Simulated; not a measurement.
# Ta4Ir4Ge4, PBE: a self-consistent calculation at fixed positions

Program: an electronic-structure code (development build), plane waves with its own PAW datasets. The cell is a known structure type with other elements put in, then strained and with its atoms displaced. It was generated, and needn't be a real material.

## Input

Lengths are in Å, energies in eV and positions fractional. Keys for the starting density, mixing and convergence are left out.

```yaml
crystal:
  lattice:
    - [6.709314, -0.03441, 0.021708]
    - [-0.020749, 3.893991, 0.054572]
    - [0.024924, 0.103912, 7.268704]
  atoms:
    - { symbol: Ta, position: [0.957818, 0.334314, 0.653732] }
    - { symbol: Ta, position: [0.541023, 0.778037, 0.159673] }
    - { symbol: Ta, position: [0.50311, 0.274912, 0.837035] }
    - { symbol: Ta, position: [0.025423, 0.779474, 0.273365] }
    - { symbol: Ir, position: [0.357048, 0.242451, 0.476803] }
    - { symbol: Ir, position: [0.134504, 0.739674, 0.932938] }
    - { symbol: Ir, position: [0.862618, 0.304521, 0.079235] }
    - { symbol: Ir, position: [0.648757, 0.808302, 0.572232] }
    - { symbol: Ge, position: [0.73511, 0.269635, 0.381399] }
    - { symbol: Ge, position: [0.767685, 0.718279, 0.897619] }
    - { symbol: Ge, position: [0.240182, 0.260104, 0.1355] }
    - { symbol: Ge, position: [0.241252, 0.779932, 0.623912] }
kpoints:
  mp_grid: { grid: [3, 5, 3], shift: [0.0, 0.0, 0.5] }
magnetization:
  spin_polarized: false
scf:
  occupations: { method: fermi_dirac }
  lower_state_search: "off"
hamiltonian:
  pseudopotentials: { kind: paw }
  xc: pbe
basis:
  ecutwfc: 420
```

## Result

- Free energy: -104651.0806 eV per cell, -8720.9234 eV per atom (its zero depends on the PAW datasets)
- Energy extrapolated to zero smearing: -104650.9967 eV per cell
- Valence electrons: 176
- k-points at the start of the run: 23
- Spin: not polarised

Electrons near each atom are the smooth valence density's integral over a sphere (radii in Å: Ta 1.40, Ir 1.40, Ge 1.40). The spheres may overlap, only waves up to 11 Å⁻¹ are summed, and the values aren't ionic charges.

| Atom | Electrons |
|---|---|
| Ta 1 | 11.21 |
| Ta 2 | 11.13 |
| Ta 3 | 11.15 |
| Ta 4 | 11.32 |
| Ir 5 | 16.31 |
| Ir 6 | 16.34 |
| Ir 7 | 16.61 |
| Ir 8 | 16.25 |
| Ge 9 | 13.87 |
| Ge 10 | 14.16 |
| Ge 11 | 13.61 |
| Ge 12 | 13.89 |

Long-wave Fourier components of the smooth valence density, as the integral over the cell of the density times exp(-iG·r), in electrons:

| h k l | d, Å | Re | Im |
|---|---|---|---|
| 0 0 1 | 7.266 | 2.54 | 0.05 |
| 1 0 0 | 6.709 | 3.00 | 4.63 |
| 1 0 1 | 4.946 | 18.3 | -1.52 |
| 1 0 -1 | 4.912 | 15.5 | 5.72 |
| 0 1 0 | 3.893 | -4.70 | 0.58 |
| 0 0 2 | 3.633 | 17.9 | -12.7 |
| 0 1 1 | 3.473 | -27.3 | 5.08 |
| 0 1 -1 | 3.392 | 10.1 | 8.90 |
| 1 -1 0 | 3.382 | -8.45 | -9.63 |
| 2 0 0 | 3.354 | -22.2 | -4.49 |
| 1 1 0 | 3.352 | -7.76 | -0.40 |
| 1 0 2 | 3.204 | -18.8 | -2.11 |
| 1 0 -2 | 3.186 | 9.54 | 3.70 |
| 1 -1 -1 | 3.092 | -0.39 | -0.35 |

This state isn't known to be the ground state.
